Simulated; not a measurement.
# Li4Sn2HfF, a composed functional: a self-consistent calculation at fixed positions

Program: an electronic-structure code (development build), plane waves with its own PAW datasets. The cell is a crystal's, with a point defect. It was generated, and needn't be a real material.

## Input

Lengths are in Å, energies in eV and positions fractional. Keys for the starting density, mixing and convergence are left out.

```yaml
crystal:
  lattice:
    - [5.146263, 0.110008, -0.062339]
    - [-2.477862, 4.623658, 0.05218]
    - [-2.621401, 1.535695, 6.977661]
  atoms:
    - { symbol: Li, position: [0.785578, 0.221725, 0.358056] }
    - { symbol: Li, position: [0.188902, 0.781066, 0.648631] }
    - { symbol: Li, position: [0.952738, 0.090647, 0.794699] }
    - { symbol: Li, position: [0.067544, 0.917517, 0.22313] }
    - { symbol: Sn, position: [0.636416, 0.369755, 0.898053] }
    - { symbol: Sn, position: [0.350551, 0.625517, 0.083866] }
    - { symbol: Hf, position: [0.473405, 0.474611, 0.50653] }
    - { symbol: F, position: [0.210141, 0.954507, 0.000599] }
kpoints:
  mp_grid: { grid: [2, 2, 2], shift: [0, 0, 0] }
magnetization:
  spin_polarized: false
scf:
  occupations: { method: fermi_dirac }
hamiltonian:
  pseudopotentials: { kind: paw }
  xc: { exchange: pbe, correlation: pbe, exx: { coeff: 0.393 } }
basis:
  ecutwfc: 420
```

## Result

The hybrid ran on the mesh above. Its free energy and density were then corrected to a 4×4×3 mesh, by adding the change that a PBE run showed between the two meshes.

- Free energy: -29403.6159 eV per cell, -3675.4520 eV per atom (its zero depends on the PAW datasets)
- Valence electrons: 73
- k-points at the start of the run: 8
- Spin: not polarised

Electrons near each atom are the smooth valence density's integral over a sphere (radii in Å: Li 1.40, Sn 1.40, Hf 1.40, F 0.96). The spheres may overlap, only waves up to 11 Å⁻¹ are summed, and the values aren't ionic charges.

| Atom | Electrons |
|---|---|
| Li 1 | 2.53 |
| Li 2 | 2.55 |
| Li 3 | 2.98 |
| Li 4 | 2.66 |
| Sn 5 | 12.27 |
| Sn 6 | 12.32 |
| Hf 7 | 23.61 |
| F 8 | 6.84 |

Long-wave Fourier components of the smooth valence density, as its integral over the cell times exp(-iG·r), in electrons:

| h k l | d, Å | Re | Im |
|---|---|---|---|
| 0 0 1 | 6.938 | 1.61 | 2.19 |
| 0 1 0 | 4.552 | -25.2 | -2.00 |
| 1 0 0 | 4.464 | -26.9 | -10.1 |
| 1 -1 -1 | 4.354 | -30.0 | -6.62 |
| 0 1 1 | 4.280 | 21.8 | 3.71 |
| 1 0 -1 | 4.224 | 18.2 | -1.96 |
| 1 -1 0 | 4.038 | 16.3 | -6.38 |
| 0 0 2 | 3.469 | 26.7 | -0.35 |
| 0 1 -1 | 3.461 | 7.34 | 6.07 |
| 1 -1 -2 | 3.415 | 2.76 | -2.34 |
| 1 0 1 | 3.413 | 4.37 | -4.74 |
| 0 1 2 | 3.124 | -4.36 | 1.11 |
| 1 0 -2 | 3.108 | -7.03 | -10.0 |
| 1 -1 1 | 2.995 | -9.16 | -3.79 |

This state isn't known to be the ground state.
